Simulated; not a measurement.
# Ga4Ce2, PBE +U: a self-consistent calculation at fixed positions

Program: an electronic-structure code (development build), plane waves with its own PAW datasets. The cell is a known structure type with other elements put in, at an estimated volume. It was generated, and needn't be a real material.

## Input

Lengths are in Å, energies in eV and positions fractional. Keys for the starting density, mixing and convergence are left out.

```yaml
crystal:
  lattice:
    - [4.31983872, 7.48217834, 0.0]
    - [-2.15991936, 3.74108917, 0.0]
    - [0.0, 0.0, 4.32084538]
  atoms:
    - { symbol: Ga, position: [0.16665, 0.3334, 0.5] }
    - { symbol: Ga, position: [0.66665, 0.3334, 0.5] }
    - { symbol: Ga, position: [0.3333, 0.6667, 0.5] }
    - { symbol: Ga, position: [0.8333, 0.6667, 0.5] }
    - { symbol: Ce, position: [0.0, 0.0, 0.0], spin: 1.0 }
    - { symbol: Ce, position: [0.5, 0.0, 0.0], spin: -1.0 }
kpoints:
  mp_grid: { grid: [3, 5, 4], shift: [0.0, 0.0, 0.0] }
magnetization:
  spin_polarized: true
scf:
  occupations: { method: fermi_dirac }
hamiltonian:
  pseudopotentials: { kind: paw }
  xc: pbe
  hubbard:
    projectors: all-electron-ortho-atomic
    sites: [{ species: Ce, l: f, u_eff: 6.86 }]
basis:
  ecutwfc: 420
```

## Result

- Free energy: -28285.8432 eV per cell, -4714.3072 eV per atom (its zero depends on the PAW datasets)
- Energy extrapolated to zero smearing: -28285.7942 eV per cell
- Valence electrons: 76
- k-points at the start of the run: 24
- Spin: collinear
- Total spin moment of the cell: about 0.0 μB

Electrons near each atom are the smooth valence density's integral over a sphere (radii in Å: Ga 1.40, Ce 1.40). The spheres may overlap, only waves up to 11 Å⁻¹ are summed, and the values aren't ionic charges. The spin moments are the program's own, from other spheres that don't overlap.

| Atom | Electrons | Spin moment, μB |
|---|---|---|
| Ga 1 | 12.21 | 0.00 |
| Ga 2 | 12.21 | 0.00 |
| Ga 3 | 12.21 | 0.00 |
| Ga 4 | 12.21 | 0.00 |
| Ce 5 | 9.27 | 1.01 |
| Ce 6 | 9.27 | -1.01 |

Long-wave Fourier components of the smooth valence density, as its integral over the cell times exp(-iG·r), in electrons:

| h k l | d, Å | Re | Im |
|---|---|---|---|
| 0 0 1 | 4.321 | -28.3 | 0.00 |
| 0 1 0 | 3.741 | -7.93 | 0.01 |
| 2 0 0 | 3.741 | -7.93 | -0.01 |
| 2 1 0 | 3.741 | -7.92 | 0.00 |
| 0 1 1 | 2.828 | 25.7 | -0.01 |
| 0 1 -1 | 2.828 | 25.7 | -0.01 |
| 2 0 1 | 2.828 | 25.7 | 0.01 |
| 2 0 -1 | 2.828 | 25.7 | 0.01 |
| 2 1 1 | 2.828 | 25.7 | 0.00 |
| 2 1 -1 | 2.828 | 25.7 | 0.00 |
| 0 0 2 | 2.160 | 33.3 | 0.00 |
| 2 -1 0 | 2.160 | 33.4 | 0.02 |
| 2 2 0 | 2.160 | 33.4 | -0.01 |
| 4 1 0 | 2.160 | 33.3 | 0.01 |

This state isn't known to be the ground state. An open f shell has many self-consistent states, and a run often ends in a higher one.
